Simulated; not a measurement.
# PLiSeS3Zn, a composed functional: a self-consistent calculation at fixed positions

Program: an electronic-structure code (development build), plane waves with its own PAW datasets. The cell is a crystal's, with a point defect. It was generated, and needn't be a real material.

## Input

Lengths are in Å, energies in eV and positions fractional. Keys for the starting density, mixing and convergence are left out.

```yaml
crystal:
  lattice:
    - [-0.059513, 5.897331, -0.039368]
    - [6.016971, -0.059513, -0.042408]
    - [3.01167, 2.949488, -4.695917]
  atoms:
    - { symbol: P, position: [0.734103, 0.235267, 0.504831] }
    - { symbol: Li, position: [0.509897, 0.482094, 0.018104] }
    - { symbol: Se, position: [0.415005, 0.919838, 0.741263] }
    - { symbol: S, position: [0.090691, 0.121218, 0.266] }
    - { symbol: S, position: [0.8317, 0.346292, 0.758299] }
    - { symbol: S, position: [0.640232, 0.589861, 0.267152] }
    - { symbol: Zn, position: [0.008707, 0.988484, 0.001001] }
kpoints:
  mp_grid: { grid: [4, 4, 4], shift: [0.5, 0.0, 0.5] }
magnetization:
  spin_polarized: false
scf:
  occupations: { method: methfessel_paxton, width: 0.2742 }
  lower_state_search: "off"
hamiltonian:
  pseudopotentials: { kind: paw }
  xc: { exchange: { b88: 0.72, rpbe: 0.28 }, correlation: pbesol }
total_charge: -1
basis:
  ecutwfc: 420
```

## Result

- Free energy: -12507.0184 eV per cell, -1786.7169 eV per atom (its zero depends on the PAW datasets)
- Energy extrapolated to zero smearing: -12507.0068 eV per cell
- Valence electrons: 55
- k-points at the start of the run: 32
- Spin: not polarised

Electrons near each atom are the smooth valence density's integral over a sphere (radii in Å: P 1.39, Li 1.40, Se 1.40, S 1.32, Zn 1.40). The spheres may overlap, only waves up to 11 Å⁻¹ are summed, and the values aren't ionic charges.

| Atom | Electrons |
|---|---|
| P 1 | 5.22 |
| Li 2 | 2.94 |
| Se 3 | 15.51 |
| S 4 | 5.36 |
| S 5 | 5.35 |
| S 6 | 5.42 |
| Zn 7 | 11.32 |

Long-wave Fourier components of the smooth valence density, as its integral over the cell times exp(-iG·r), in electrons:

| h k l | d, Å | Re | Im |
|---|---|---|---|
| 0 1 1 | 5.086 | 3.43 | 13.4 |
| 0 1 0 | 5.020 | 17.1 | -0.64 |
| 1 0 1 | 5.011 | 12.9 | -13.5 |
| 1 0 0 | 4.951 | -1.06 | 0.83 |
| 0 0 1 | 4.654 | 7.75 | 8.86 |
| 1 -1 0 | 4.254 | -0.25 | -2.91 |
| 1 1 1 | 4.169 | 16.3 | -5.52 |
| 1 -1 -1 | 3.141 | 11.9 | 18.5 |
| 1 -1 1 | 3.139 | 12.4 | -21.3 |
| 1 1 2 | 3.136 | 16.0 | 18.6 |
| 1 1 0 | 3.076 | 8.61 | -16.9 |
| 0 2 1 | 3.008 | -5.44 | 5.45 |
| 2 0 1 | 2.948 | -5.24 | 2.24 |
| 0 1 2 | 2.774 | -0.37 | -4.56 |

This state isn't known to be the ground state.
